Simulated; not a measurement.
# H8S8, r2SCAN: a self-consistent calculation at fixed positions

Program: an electronic-structure code (development build), plane waves with its own PAW datasets. The cell is a known structure type with other elements put in, at an estimated volume. It was generated, and needn't be a real material.

## Input

Lengths are in Å, energies in eV and positions fractional. Keys for the starting density, mixing and convergence are left out.

```yaml
crystal:
  lattice:
    - [-3.282148, 4.79104, 3.548882]
    - [3.848855, -4.79104, 3.548882]
    - [3.282148, 4.79104, -3.548882]
  atoms:
    - { symbol: H, position: [0.2321, 0.4986, 0.9265] }
    - { symbol: H, position: [0.4279, 0.0014, 0.2335] }
    - { symbol: H, position: [0.7679, 0.5014, 0.0735] }
    - { symbol: H, position: [0.5721, 0.9986, 0.7665] }
    - { symbol: H, position: [0.4376, 0.5198, 0.2794] }
    - { symbol: H, position: [0.7596, 0.9802, 0.4178] }
    - { symbol: H, position: [0.5624, 0.4802, 0.7206] }
    - { symbol: H, position: [0.2404, 0.0198, 0.5822] }
    - { symbol: S, position: [0.2282, 0.4942, 0.7334] }
    - { symbol: S, position: [0.2392, 0.0058, 0.234] }
    - { symbol: S, position: [0.7718, 0.5058, 0.2666] }
    - { symbol: S, position: [0.7608, 0.9942, 0.766] }
    - { symbol: S, position: [0.2494, 0.5256, 0.2796] }
    - { symbol: S, position: [0.754, 0.9744, 0.2238] }
    - { symbol: S, position: [0.7506, 0.4744, 0.7204] }
    - { symbol: S, position: [0.246, 0.0256, 0.7762] }
kpoints:
  mp_grid: { grid: [3, 4, 3], shift: [0.0, 0.5, 0.0] }
magnetization:
  spin_polarized: false
scf:
  occupations: { method: fermi_dirac }
  lower_state_search: "off"
hamiltonian:
  pseudopotentials: { kind: paw }
  xc: r2scan
basis:
  ecutwfc: 500
```

## Result

- Free energy: -7364.4603 eV per cell, -460.2788 eV per atom (its zero depends on the PAW datasets)
- Energy extrapolated to zero smearing: -7364.2314 eV per cell
- Valence electrons: 56
- k-points at the start of the run: 18
- Spin: not polarised

Electrons near each atom are the smooth valence density's integral over a sphere (radii in Å: H 0.66, S 1.32). The spheres may overlap, only waves up to 11 Å⁻¹ are summed, and the values aren't ionic charges.

| Atom | Electrons |
|---|---|
| H 1 | 0.80 |
| H 2 | 0.80 |
| H 3 | 0.80 |
| H 4 | 0.80 |
| H 5 | 0.80 |
| H 6 | 0.80 |
| H 7 | 0.80 |
| H 8 | 0.80 |
| S 9 | 5.22 |
| S 10 | 5.22 |
| S 11 | 5.22 |
| S 12 | 5.22 |
| S 13 | 5.22 |
| S 14 | 5.22 |
| S 15 | 5.22 |
| S 16 | 5.22 |

Long-wave Fourier components of the smooth valence density, as its integral over the cell times exp(-iG·r), in electrons:

| h k l | d, Å | Re | Im |
|---|---|---|---|
| 1 -1 0 | 5.709 | 0.33 | 0.00 |
| 0 0 1 | 5.709 | -0.33 | 0.00 |
| 0 1 -1 | 5.704 | -0.56 | 0.00 |
| 1 0 0 | 5.704 | -0.56 | 0.00 |
| 1 -1 1 | 4.791 | -0.30 | 0.00 |
| 1 1 -1 | 3.549 | -0.29 | 0.00 |
| 1 -2 1 | 3.534 | -0.29 | 0.00 |
| 1 0 1 | 3.534 | 0.29 | 0.00 |
| 2 -1 0 | 3.403 | -0.03 | 0.00 |
| 0 1 -2 | 3.403 | 0.03 | 0.00 |
| 1 -2 0 | 3.107 | 2.96 | 0.00 |
| 0 1 1 | 3.107 | 2.96 | 0.00 |
| 0 2 -1 | 3.104 | 0.79 | 0.00 |
| 1 1 0 | 3.104 | -0.79 | 0.00 |

This state isn't known to be the ground state.
